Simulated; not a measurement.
# Ge2O6Li4, PBE: a self-consistent calculation at fixed positions

Program: an electronic-structure code (development build), plane waves with its own PAW datasets. The cell is a slab in vacuum. It was generated, and needn't be a real material.

## Input

Lengths are in Å, energies in eV and positions fractional. Keys for the starting density, mixing and convergence are left out.

```yaml
crystal:
  lattice:
    - [4.712386, 0.0, 0.0]
    - [0.003405, -5.333511, 0.0]
    - [0.0, 0.0, 20.34704145]
  atoms:
    - { symbol: Ge, position: [0.531391, 0.899398, 0.41775115] }
    - { symbol: Ge, position: [0.999261, 0.250314, 0.42240966] }
    - { symbol: O, position: [0.102552, 0.956319, 0.42252808] }
    - { symbol: O, position: [0.62814, 0.212862, 0.42152912] }
    - { symbol: Li, position: [0.990363, 0.697495, 0.49465414] }
    - { symbol: Li, position: [0.479569, 0.925416, 0.56792566] }
    - { symbol: Li, position: [0.98792, 0.217982, 0.56322768] }
    - { symbol: Li, position: [0.464495, 0.415304, 0.49697239] }
    - { symbol: O, position: [0.591179, 0.735081, 0.49354739] }
    - { symbol: O, position: [0.087325, 0.888375, 0.57987519] }
    - { symbol: O, position: [0.58387, 0.25719, 0.58224885] }
    - { symbol: O, position: [0.089338, 0.396339, 0.49073953] }
kpoints:
  mp_grid: { grid: [4, 4, 1], shift: [0.5, 0.5, 0.0] }
magnetization:
  spin_polarized: false
scf:
  occupations: { method: fermi_dirac, width: 0.037 }
  lower_state_search: "off"
hamiltonian:
  pseudopotentials: { kind: paw }
  xc: pbe
efield:
  axis: 3
  dipole_correction: true
basis:
  ecutwfc: 420
```

## Result

- Free energy: -12810.4265 eV per cell, -1067.5355 eV per atom (its zero depends on the PAW datasets)
- Energy extrapolated to zero smearing: -12810.3737 eV per cell
- Valence electrons: 76
- k-points at the start of the run: 8
- Spin: not polarised

Electrons near each atom are the smooth valence density's integral over a sphere (radii in Å: Ge 1.40, O 0.95, Li 1.40). The spheres may overlap, only waves up to 11 Å⁻¹ are summed, and the values aren't ionic charges.

| Atom | Electrons |
|---|---|
| Ge 1 | 13.86 |
| Ge 2 | 15.14 |
| O 3 | 5.82 |
| O 4 | 5.85 |
| Li 5 | 4.30 |
| Li 6 | 3.70 |
| Li 7 | 3.75 |
| Li 8 | 4.25 |
| O 9 | 5.71 |
| O 10 | 5.40 |
| O 11 | 5.40 |
| O 12 | 5.88 |

Long-wave Fourier components of the smooth valence density, as its integral over the cell times exp(-iG·r), in electrons:

| h k l | d, Å | Re | Im |
|---|---|---|---|
| 0 0 1 | 20.347 | -68.4 | -11.4 |
| 0 0 2 | 10.174 | 48.1 | 19.5 |
| 0 0 3 | 6.782 | -21.5 | -22.3 |
| 0 1 0 | 5.333 | 15.0 | -8.60 |
| 0 1 1 | 5.159 | -14.4 | 2.81 |
| 0 1 -1 | 5.159 | -9.92 | 11.8 |
| 0 0 4 | 5.087 | -3.91 | 19.6 |
| 0 1 2 | 4.724 | 8.58 | 3.79 |
| 0 1 -2 | 4.724 | 0.54 | -11.1 |
| 1 0 0 | 4.712 | 0.70 | 2.47 |
| 1 0 1 | 4.591 | 0.62 | -2.31 |
| 1 0 -1 | 4.591 | -2.36 | -1.82 |
| 1 0 2 | 4.276 | -1.28 | 1.58 |
| 1 0 -2 | 4.276 | 3.78 | 0.39 |

This state isn't known to be the ground state.
